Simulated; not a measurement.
# Os, PBE: a self-consistent calculation at fixed positions

Program: an electronic-structure code (development build), plane waves with its own PAW datasets. The system is an isolated atom, molecule or cluster in a periodic box.

## Input

Lengths are in Å, energies in eV and positions fractional. Keys for the starting density, mixing and convergence are left out.

```yaml
crystal:
  lattice:
    - [8.085739, 0.0, 0.0]
    - [0.0, 9.680298, 0.0]
    - [0.0, 0.0, 7.27408]
  atoms:
    - { symbol: Os, position: [0.929079, 0.115549, 0.108466] }
kpoints:
  mp_grid: { grid: [1, 1, 1], shift: [0.0, 0.0, 0.0] }
magnetization:
  spin_polarized: false
scf:
  occupations: { method: fermi_dirac }
  lower_state_search: "off"
hamiltonian:
  pseudopotentials: { kind: paw }
  xc: pbe
basis:
  ecutwfc: 420
```

## Result

- Free energy: -11374.3253 eV per cell, -11374.3253 eV per atom (its zero depends on the PAW datasets)
- Energy extrapolated to zero smearing: -11373.9550 eV per cell
- Valence electrons: 16
- k-points at the start of the run: 1
- Spin: not polarised

Electrons near each atom are the smooth valence density's integral over a sphere (radii in Å: Os 1.40). The spheres may overlap, only waves up to 11 Å⁻¹ are summed, and the values aren't ionic charges.

| Atom | Electrons |
|---|---|
| Os 1 | 14.04 |

Long-wave Fourier components of the smooth valence density, as its integral over the cell times exp(-iG·r), in electrons:

| h k l | d, Å | Re | Im |
|---|---|---|---|
| 0 1 0 | 9.680 | 11.2 | -9.95 |
| 1 0 0 | 8.086 | 13.1 | 6.28 |
| 0 0 1 | 7.274 | 11.1 | -8.98 |
| 1 1 0 | 6.206 | 13.2 | -3.79 |
| 1 -1 0 | 6.206 | 5.32 | 12.6 |
| 0 1 1 | 5.815 | 2.18 | -13.2 |
| 0 1 -1 | 5.815 | 13.4 | -0.60 |
| 1 0 1 | 5.408 | 12.7 | -3.06 |
| 1 0 -1 | 5.408 | 5.61 | 11.8 |
| 0 2 0 | 4.840 | 1.48 | -12.4 |
| 1 1 1 | 4.721 | 7.07 | -10.1 |
| 1 1 -1 | 4.721 | 11.4 | 4.82 |
| 1 -1 1 | 4.721 | 10.9 | 5.82 |
| 1 -1 -1 | 4.721 | -3.44 | 11.9 |

This state isn't known to be the ground state.
